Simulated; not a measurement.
# NdIn5Co, r2SCAN +U: a self-consistent calculation at fixed positions

Program: an electronic-structure code (development build), plane waves with its own PAW datasets. The cell is a slab in vacuum. It was generated, and needn't be a real material.

## Input

Lengths are in Å, energies in eV and positions fractional. Keys for the starting density, mixing and convergence are left out.

```yaml
crystal:
  lattice:
    - [4.513595, 0.0, 0.0]
    - [0.169846, 7.471765, 0.0]
    - [0.0, 0.0, 14.674348]
  atoms:
    - { symbol: Nd, position: [0.98935, 0.003917, 0.074877] }
    - { symbol: In, position: [0.470031, 0.019209, 0.240907] }
    - { symbol: In, position: [0.978803, 0.311994, 0.233191] }
    - { symbol: In, position: [0.510962, 0.29902, 0.077686] }
    - { symbol: In, position: [0.995574, 0.703607, 0.233753] }
    - { symbol: In, position: [0.478037, 0.696183, 0.072351] }
    - { symbol: Co, position: [0.003794, 0.503269, 0.07841] }
kpoints:
  mp_grid: { grid: [4, 3, 1], shift: [0.5, 0.0, 0.0] }
magnetization:
  spin_polarized: false
scf:
  occupations: { method: fermi_dirac }
hamiltonian:
  pseudopotentials: { kind: paw }
  xc: r2scan
  hubbard:
    projectors: all-electron-ortho-atomic
    sites:
      - { species: Co, l: d, u_eff: 5.87 }
      - { species: Nd, l: f, u_eff: 7.07 }
basis:
  ecutwfc: 500
```

## Result

- Free energy: -40525.5587 eV per cell, -5789.3655 eV per atom (its zero depends on the PAW datasets)
- Energy extrapolated to zero smearing: -40525.4817 eV per cell
- Valence electrons: 96
- k-points at the start of the run: 6
- Spin: not polarised

Electrons near each atom are the smooth valence density's integral over a sphere (radii in Å: Nd 1.40, In 1.40, Co 1.39). The spheres may overlap, only waves up to 11 Å⁻¹ are summed, and the values aren't ionic charges.

| Atom | Electrons |
|---|---|
| Nd 1 | 11.68 |
| In 2 | 11.39 |
| In 3 | 11.44 |
| In 4 | 11.55 |
| In 5 | 11.40 |
| In 6 | 11.53 |
| Co 7 | 16.38 |

Eigenvalues of the Hubbard occupation matrices (for one spin):

- Nd 1 4f: 0.00 0.00 0.00 0.00 0.00 0.90 0.96
- Co 7 3d: 0.07 0.91 0.95 0.97 0.98

Long-wave Fourier components of the smooth valence density, as its integral over the cell times exp(-iG·r), in electrons:

| h k l | d, Å | Re | Im |
|---|---|---|---|
| 0 0 1 | 14.674 | 52.6 | -63.3 |
| 0 1 0 | 7.472 | -7.70 | -1.11 |
| 0 0 2 | 7.337 | -4.73 | -48.3 |
| 0 1 1 | 6.658 | -11.6 | 1.73 |
| 0 1 -1 | 6.658 | -8.88 | -1.68 |
| 0 1 2 | 5.235 | -10.3 | 11.2 |
| 0 1 -2 | 5.235 | -9.20 | -8.33 |
| 0 0 3 | 4.891 | -1.98 | -15.8 |
| 1 0 0 | 4.512 | 14.4 | -0.67 |
| 1 0 1 | 4.313 | 4.75 | -12.4 |
| 1 0 -1 | 4.313 | 5.56 | 11.8 |
| 0 1 3 | 4.093 | 0.08 | 15.5 |
| 0 1 -3 | 4.093 | -1.19 | -13.4 |
| 1 1 0 | 3.902 | -12.2 | 0.60 |

This state isn't known to be the ground state.
